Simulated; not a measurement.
# Ca2Co2O6, r2SCAN: a self-consistent calculation at fixed positions

Program: an electronic-structure code (development build), plane waves with its own PAW datasets. The cell is a known structure type with other elements put in, at an estimated volume. It was generated, and needn't be a real material.

## Input

Lengths are in Å, energies in eV and positions fractional. Keys for the starting density, mixing and convergence are left out.

```yaml
crystal:
  lattice:
    - [0.0, 5.4424043, 0.0]
    - [5.4424043, 0.0, 0.0]
    - [2.72120265, 2.72120265, -3.85177003]
  atoms:
    - { symbol: Ca, position: [0.75, 0.25, 0.5] }
    - { symbol: Ca, position: [0.25, 0.75, 0.5] }
    - { symbol: Co, position: [0.0, 0.0, 0.0] }
    - { symbol: Co, position: [0.5, 0.5, 0.0] }
    - { symbol: O, position: [0.25, 0.25, 0.5] }
    - { symbol: O, position: [0.75, 0.75, 0.5] }
    - { symbol: O, position: [0.7284, 0.2284, 0.0] }
    - { symbol: O, position: [0.2284, 0.2716, 0.0] }
    - { symbol: O, position: [0.2716, 0.7716, 0.0] }
    - { symbol: O, position: [0.7716, 0.7284, 0.0] }
kpoints:
  mp_grid: { grid: [4, 4, 5], shift: [0.5, 0.5, 0.5] }
magnetization:
  spin_polarized: false
scf:
  occupations: { method: methfessel_paxton, width: 0.1469 }
  lower_state_search: "off"
hamiltonian:
  pseudopotentials: { kind: paw }
  xc: r2scan
basis:
  ecutwfc: 500
```

## Result

- Free energy: -17319.7039 eV per cell, -1731.9704 eV per atom (its zero depends on the PAW datasets)
- Energy extrapolated to zero smearing: -17319.6953 eV per cell
- Valence electrons: 90
- k-points at the start of the run: 26
- Spin: not polarised

Electrons near each atom are the smooth valence density's integral over a sphere (radii in Å: Ca 1.40, Co 1.39, O 0.95). The spheres may overlap, only waves up to 11 Å⁻¹ are summed, and the values aren't ionic charges.

| Atom | Electrons |
|---|---|
| Ca 1 | 8.25 |
| Ca 2 | 8.25 |
| Co 3 | 17.51 |
| Co 4 | 17.51 |
| O 5 | 5.64 |
| O 6 | 5.64 |
| O 7 | 5.64 |
| O 8 | 5.64 |
| O 9 | 5.64 |
| O 10 | 5.64 |

Long-wave Fourier components of the smooth valence density, as the integral over the cell of the density times exp(-iG·r), in electrons:

| h k l | d, Å | Re | Im |
|---|---|---|---|
| 0 0 1 | 3.852 | 24.2 | 0.00 |
| 1 1 1 | 3.848 | 23.8 | 0.00 |
| 1 -1 0 | 3.848 | 23.8 | 0.00 |
| 1 1 0 | 2.722 | 25.0 | 0.00 |
| 1 1 2 | 2.722 | 25.0 | 0.00 |
| 1 -1 1 | 2.722 | 25.0 | 0.00 |
| 1 -1 -1 | 2.722 | 25.0 | 0.00 |
| 0 2 1 | 2.721 | 25.9 | 0.00 |
| 2 0 1 | 2.721 | 25.9 | 0.00 |
| 1 2 1 | 2.321 | 3.88 | 0.00 |
| 1 2 2 | 2.321 | 3.89 | 0.00 |
| 2 1 1 | 2.321 | -3.88 | 0.00 |
| 2 1 2 | 2.321 | -3.89 | 0.00 |
| 1 -2 0 | 2.321 | -3.88 | 0.00 |

This state isn't known to be the ground state. Spin polarisation was switched off, and a magnetic state may lie much lower.
